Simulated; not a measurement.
# Ru2S2F2, LDA: a self-consistent calculation at fixed positions

Program: an electronic-structure code (development build), plane waves with its own PAW datasets. The cell is a known structure type with other elements put in, then strained and with its atoms displaced. It was generated, and needn't be a real material.

## Input

Lengths are in Å, energies in eV and positions fractional. Keys for the starting density, mixing and convergence are left out.

```yaml
crystal:
  lattice:
    - [2.795832, 2.76218, 0.001252]
    - [2.658335, -2.627171, -0.012725]
    - [1.59126, 0.022907, -6.183194]
  atoms:
    - { symbol: Ru, position: [0.30299, 0.327972, 0.778096] }
    - { symbol: Ru, position: [0.70793, 0.687584, 0.209481] }
    - { symbol: S, position: [0.840574, 0.857493, 0.618352] }
    - { symbol: S, position: [0.163604, 0.110689, 0.386617] }
    - { symbol: F, position: [0.248384, 0.734332, 0.99241] }
    - { symbol: F, position: [0.732635, 0.266215, 0.987732] }
kpoints:
  mp_grid: { grid: [5, 5, 3], shift: [0.0, 0.0, 0.5] }
magnetization:
  spin_polarized: false
scf:
  occupations: { method: fermi_dirac }
  lower_state_search: "off"
hamiltonian:
  pseudopotentials: { kind: paw }
  xc: lda
basis:
  ecutwfc: 420
```

## Result

- Free energy: -14835.1362 eV per cell, -2472.5227 eV per atom (its zero depends on the PAW datasets)
- Energy extrapolated to zero smearing: -14834.9594 eV per cell
- Valence electrons: 58
- k-points at the start of the run: 38
- Spin: not polarised

Electrons near each atom are the smooth valence density's integral over a sphere (radii in Å: Ru 1.40, S 1.32, F 0.96). The spheres may overlap, only waves up to 11 Å⁻¹ are summed, and the values aren't ionic charges.

| Atom | Electrons |
|---|---|
| Ru 1 | 14.60 |
| Ru 2 | 14.56 |
| S 3 | 5.52 |
| S 4 | 5.50 |
| F 5 | 6.62 |
| F 6 | 6.62 |

Long-wave Fourier components of the smooth valence density, as its integral over the cell times exp(-iG·r), in electrons:

| h k l | d, Å | Re | Im |
|---|---|---|---|
| 0 0 1 | 6.180 | 11.8 | 1.16 |
| 1 0 0 | 3.865 | -3.64 | 0.15 |
| 0 1 0 | 3.677 | -6.08 | 0.94 |
| 1 0 1 | 3.580 | 12.2 | 0.18 |
| 0 1 1 | 3.442 | 9.91 | -0.76 |
| 0 0 2 | 3.090 | -6.42 | -0.07 |
| 1 0 -1 | 3.040 | -18.7 | 1.42 |
| 0 1 -1 | 2.938 | -19.7 | 1.67 |
| 1 -1 0 | 2.692 | 11.0 | -0.80 |
| 1 1 1 | 2.681 | -5.98 | 1.70 |
| 1 0 2 | 2.659 | 14.1 | 0.20 |
| 1 1 0 | 2.637 | -3.36 | 1.54 |
| 0 1 2 | 2.606 | 15.0 | 0.48 |
| 1 -1 -1 | 2.473 | -5.92 | 0.07 |

This state isn't known to be the ground state.
